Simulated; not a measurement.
# Bi2Mg2Mo, a composed functional: a self-consistent calculation at fixed positions

Program: an electronic-structure code (development build), plane waves with its own PAW datasets. The cell is a known structure type with other elements put in, at an estimated volume. It was generated, and needn't be a real material.

## Input

Lengths are in Å, energies in eV and positions fractional. Keys for the starting density, mixing and convergence are left out.

```yaml
crystal:
  lattice:
    - [2.29273591, 3.97113171, 0.0]
    - [-2.29273591, 3.97113171, 0.0]
    - [0.0, 0.0, 7.75567413]
  atoms:
    - { symbol: Bi, position: [0.3333, 0.3334, 0.2641] }
    - { symbol: Bi, position: [0.6667, 0.6666, 0.7359] }
    - { symbol: Mg, position: [0.3333, 0.3334, 0.6274] }
    - { symbol: Mg, position: [0.6667, 0.6666, 0.3726] }
    - { symbol: Mo, position: [0.0, 0.0, 0.0] }
kpoints:
  mp_grid: { grid: [3, 3, 1], shift: [0, 0, 0] }
magnetization:
  spin_polarized: false
scf:
  occupations: { method: fermi_dirac }
hamiltonian:
  pseudopotentials: { kind: paw }
  xc:
    exchange: pbe
    correlation: pbe
    exx: { coeff: 0.213, omega: 0.125 }
basis:
  ecutwfc: 420
```

## Result

The hybrid ran on the mesh above. Its free energy and density were then corrected to a 5×5×3 mesh, by adding the change that a PBE run showed between the two meshes.

- Free energy: -33600.9470 eV per cell, -6720.1894 eV per atom (its zero depends on the PAW datasets)
- Valence electrons: 64
- k-points at the start of the run: 4
- Spin: not polarised

Electrons near each atom are the smooth valence density's integral over a sphere (radii in Å: Bi 1.40, Mg 1.40, Mo 1.40). The spheres may overlap, only waves up to 11 Å⁻¹ are summed, and the values aren't ionic charges.

| Atom | Electrons |
|---|---|
| Bi 1 | 13.04 |
| Bi 2 | 13.04 |
| Mg 3 | 8.99 |
| Mg 4 | 8.99 |
| Mo 5 | 12.03 |

Long-wave Fourier components of the smooth valence density, as its integral over the cell times exp(-iG·r), in electrons:

| h k l | d, Å | Re | Im |
|---|---|---|---|
| 0 0 1 | 7.756 | -2.64 | 0.00 |
| 0 1 0 | 3.971 | -8.42 | 0.00 |
| 1 0 0 | 3.971 | -8.42 | 0.00 |
| 1 1 0 | 3.971 | -8.42 | 0.00 |
| 0 0 2 | 3.878 | -10.7 | 0.00 |
| 0 1 1 | 3.535 | 8.24 | 0.00 |
| 0 1 -1 | 3.535 | 21.7 | 0.00 |
| 1 0 1 | 3.535 | 8.30 | 0.00 |
| 1 0 -1 | 3.535 | 21.6 | 0.00 |
| 1 1 1 | 3.535 | 21.6 | 0.00 |
| 1 1 -1 | 3.535 | 8.30 | 0.00 |
| 0 1 2 | 2.774 | 4.57 | 0.00 |
| 0 1 -2 | 2.774 | 23.9 | 0.00 |
| 1 0 2 | 2.774 | 4.77 | 0.00 |

A later search on this cell and these settings reached a state 24 meV per atom lower, so the state above isn't the ground state.
